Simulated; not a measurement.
# Sb6Ti4Cu2, PBE: a self-consistent calculation at fixed positions

Program: an electronic-structure code (development build), plane waves with its own PAW datasets. The cell is strained, with displaced atoms. It was generated, and needn't be a real material.

## Input

Lengths are in Å, energies in eV and positions fractional. Keys for the starting density, mixing and convergence are left out.

```yaml
crystal:
  lattice:
    - [7.615325, 0.044783, -0.00892]
    - [0.022391, 3.85887, -0.003833]
    - [3.797837, 0.013946, 8.625405]
  atoms:
    - { symbol: Sb, position: [0.314848, 0.510216, 0.379568] }
    - { symbol: Sb, position: [0.81954, 0.50531, 0.377635] }
    - { symbol: Sb, position: [0.4383, 0.987674, 0.616236] }
    - { symbol: Sb, position: [0.935677, 0.006725, 0.613094] }
    - { symbol: Ti, position: [0.150538, 0.512326, 0.736823] }
    - { symbol: Ti, position: [0.638482, 0.507293, 0.72545] }
    - { symbol: Ti, position: [0.109285, 0.018217, 0.273091] }
    - { symbol: Ti, position: [0.620865, 0.990857, 0.267237] }
    - { symbol: Sb, position: [0.26089, 0.512861, 0.992112] }
    - { symbol: Sb, position: [0.765776, 0.492061, 0.994713] }
    - { symbol: Cu, position: [0.007184, 0.013323, 0.006435] }
    - { symbol: Cu, position: [0.492214, 0.997833, 0.003319] }
kpoints:
  mp_grid: { grid: [3, 5, 2], shift: [0.0, 0.0, 0.0] }
magnetization:
  spin_polarized: false
scf:
  occupations: { method: fermi_dirac }
  lower_state_search: "off"
hamiltonian:
  pseudopotentials: { kind: paw }
  xc: pbe
basis:
  ecutwfc: 420
```

## Result

- Free energy: -62159.1442 eV per cell, -5179.9287 eV per atom (its zero depends on the PAW datasets)
- Energy extrapolated to zero smearing: -62158.9866 eV per cell
- Valence electrons: 176
- k-points at the start of the run: 16
- Spin: not polarised

Electrons near each atom are the smooth valence density's integral over a sphere (radii in Å: Sb 1.40, Ti 1.40, Cu 1.40). The spheres may overlap, only waves up to 11 Å⁻¹ are summed, and the values aren't ionic charges.

| Atom | Electrons |
|---|---|
| Sb 1 | 13.16 |
| Sb 2 | 13.21 |
| Sb 3 | 13.21 |
| Sb 4 | 13.16 |
| Ti 5 | 10.73 |
| Ti 6 | 10.74 |
| Ti 7 | 10.75 |
| Ti 8 | 10.72 |
| Sb 9 | 13.25 |
| Sb 10 | 13.15 |
| Cu 11 | 18.53 |
| Cu 12 | 18.46 |

Long-wave Fourier components of the smooth valence density, as its integral over the cell times exp(-iG·r), in electrons:

| h k l | d, Å | Re | Im |
|---|---|---|---|
| 0 0 1 | 8.630 | 17.9 | -0.83 |
| 1 0 0 | 6.973 | 0.56 | -1.60 |
| 1 0 1 | 6.961 | 1.57 | -4.02 |
| 1 0 -1 | 4.596 | -0.89 | -0.17 |
| 1 0 2 | 4.585 | 2.49 | -0.21 |
| 0 0 2 | 4.315 | 24.0 | 0.32 |
| 0 1 0 | 3.859 | 10.7 | 1.20 |
| 2 0 1 | 3.808 | 10.6 | -3.56 |
| 0 1 -1 | 3.525 | 11.4 | 5.18 |
| 0 1 1 | 3.520 | 9.22 | -8.71 |
| 2 0 0 | 3.486 | 10.1 | 0.89 |
| 2 0 2 | 3.481 | 13.5 | 7.33 |
| 1 1 0 | 3.393 | 1.48 | -4.07 |
| 1 1 1 | 3.389 | -0.92 | -0.60 |

This state isn't known to be the ground state.
